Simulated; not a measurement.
# SeSc, a composed functional: a self-consistent calculation at fixed positions

Program: an electronic-structure code (development build), plane waves with its own PAW datasets. The cell is strained, with displaced atoms. It was generated, and needn't be a real material.

## Input

Lengths are in Å, energies in eV and positions fractional. Keys for the starting density, mixing and convergence are left out.

```yaml
crystal:
  lattice:
    - [0.008404, 2.662053, 2.617164]
    - [2.650184, -0.009891, 2.635459]
    - [2.633766, 2.663931, 0.006527]
  atoms:
    - { symbol: Se, position: [0.483462, 0.511233, 0.503073] }
    - { symbol: Sc, position: [0.98529, 0.996269, 0.984137] }
kpoints:
  mp_grid: { grid: [6, 6, 6], shift: [0.0, 0.0, 0.0] }
magnetization:
  spin_polarized: false
scf:
  occupations: { method: tetrahedron }
  lower_state_search: "off"
hamiltonian:
  pseudopotentials: { kind: paw }
  xc: { exchange: { slater: 0.9, rpbe: 0.1 }, correlation: pbe }
basis:
  ecutwfc: 420
```

## Result

- Free energy: -7436.0105 eV per cell, -3718.0053 eV per atom (its zero depends on the PAW datasets)
- Valence electrons: 27
- k-points at the start of the run: 112
- Spin: not polarised

Electrons near each atom are the smooth valence density's integral over a sphere (radii in Å: Se 1.40, Sc 1.40). The spheres may overlap, only waves up to 11 Å⁻¹ are summed, and the values aren't ionic charges.

| Atom | Electrons |
|---|---|
| Se 1 | 15.35 |
| Sc 2 | 9.80 |

Long-wave Fourier components of the smooth valence density, as the integral over the cell of the density times exp(-iG·r), in electrons:

| h k l | d, Å | Re | Im |
|---|---|---|---|
| 0 1 0 | 3.069 | -4.57 | 0.94 |
| 1 1 1 | 3.054 | -4.74 | 1.24 |
| 0 0 1 | 3.043 | -4.61 | 0.86 |
| 1 0 0 | 3.040 | -4.55 | -0.55 |
| 1 0 1 | 2.668 | 15.6 | 1.94 |
| 0 1 1 | 2.638 | 15.4 | -0.19 |
| 1 1 0 | 2.623 | 15.4 | 0.98 |
| 1 -1 0 | 1.879 | 10.9 | 1.53 |
| 0 1 -1 | 1.875 | 10.9 | -0.65 |
| 1 1 2 | 1.873 | 10.8 | 1.09 |
| 1 2 1 | 1.869 | 10.8 | 0.45 |
| 2 1 1 | 1.866 | 10.7 | 1.96 |
| 1 0 -1 | 1.851 | 10.7 | 0.86 |
| 1 -1 1 | 1.609 | -3.25 | -0.49 |

This state isn't known to be the ground state.
